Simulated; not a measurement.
# Na6Co2O6, PBE: a self-consistent calculation at fixed positions

Program: an electronic-structure code (development build), plane waves with its own PAW datasets. The cell is strained, with displaced atoms. It was generated, and needn't be a real material.

## Input

Lengths are in Å, energies in eV and positions fractional. Keys for the starting density, mixing and convergence are left out.

```yaml
crystal:
  lattice:
    - [5.771145, -0.018809, -0.046247]
    - [0.473385, 6.08334, 0.075942]
    - [0.025233, 2.910746, 5.775583]
  atoms:
    - { symbol: Na, position: [0.435361, 0.248077, 0.749516] }
    - { symbol: Na, position: [0.563079, 0.757585, 0.253395] }
    - { symbol: Co, position: [0.35786, 0.181974, 0.314315], spin: 3.0 }
    - { symbol: Co, position: [0.644258, 0.815897, 0.684868], spin: 3.0 }
    - { symbol: Na, position: [0.844571, 0.238127, 0.015466] }
    - { symbol: Na, position: [0.147674, 0.757283, 0.988283] }
    - { symbol: O, position: [0.307403, 0.913121, 0.633011] }
    - { symbol: O, position: [0.683279, 0.075454, 0.368412] }
    - { symbol: O, position: [0.250964, 0.477504, 0.334146] }
    - { symbol: O, position: [0.748281, 0.534383, 0.656064] }
    - { symbol: O, position: [0.241671, 0.107326, 0.099414] }
    - { symbol: O, position: [0.754895, 0.900132, 0.898841] }
    - { symbol: Na, position: [0.074411, 0.784367, 0.430463] }
    - { symbol: Na, position: [0.931854, 0.228154, 0.553141] }
kpoints:
  mp_grid: { grid: [3, 4, 3], shift: [0.5, 0.5, 0.5] }
magnetization:
  spin_polarized: true
scf:
  occupations: { method: fermi_dirac }
hamiltonian:
  pseudopotentials: { kind: paw }
  xc: pbe
basis:
  ecutwfc: 420
```

## Result

- Free energy: -22578.1262 eV per cell, -1612.7233 eV per atom (its zero depends on the PAW datasets)
- Energy extrapolated to zero smearing: -22578.0730 eV per cell
- Valence electrons: 124
- k-points at the start of the run: 18
- Spin: collinear
- Total spin moment of the cell: about 8.0 μB

Electrons near each atom are the smooth valence density's integral over a sphere (radii in Å: Na 1.40, Co 1.39, O 0.95). The spheres may overlap, only waves up to 11 Å⁻¹ are summed, and the values aren't ionic charges. The spin moments are the program's own, from other spheres that don't overlap.

| Atom | Electrons | Spin moment, μB |
|---|---|---|
| Na 1 | 8.34 | 0.00 |
| Na 2 | 8.36 | 0.00 |
| Co 3 | 17.23 | 2.54 |
| Co 4 | 17.24 | 2.56 |
| Na 5 | 8.44 | 0.01 |
| Na 6 | 8.49 | 0.01 |
| O 7 | 5.62 | 0.36 |
| O 8 | 5.65 | 0.35 |
| O 9 | 5.60 | 0.27 |
| O 10 | 5.60 | 0.29 |
| O 11 | 5.63 | 0.31 |
| O 12 | 5.62 | 0.30 |
| Na 13 | 8.41 | 0.00 |
| Na 14 | 8.36 | 0.00 |

Long-wave Fourier components of the smooth valence density, as its integral over the cell times exp(-iG·r), in electrons:

| h k l | d, Å | Re | Im |
|---|---|---|---|
| 1 0 0 | 5.750 | -14.0 | -0.15 |
| 0 0 1 | 5.737 | -15.7 | -1.08 |
| 0 1 0 | 5.398 | 24.3 | 0.56 |
| 0 1 1 | 5.354 | -14.7 | -1.07 |
| 1 0 -1 | 4.153 | 30.4 | 0.28 |
| 1 1 0 | 4.116 | -18.7 | 0.29 |
| 1 1 1 | 4.008 | 18.6 | 1.14 |
| 1 0 1 | 3.975 | -17.4 | -0.44 |
| 1 -1 -1 | 3.834 | 1.53 | -1.04 |
| 1 -1 0 | 3.777 | 3.12 | 0.13 |
| 0 1 -1 | 3.253 | 12.3 | 0.11 |
| 0 1 2 | 3.224 | 6.19 | -0.05 |
| 0 2 1 | 3.042 | -23.7 | -1.20 |
| 1 1 -1 | 2.929 | 2.69 | 1.69 |

This state isn't known to be the ground state.
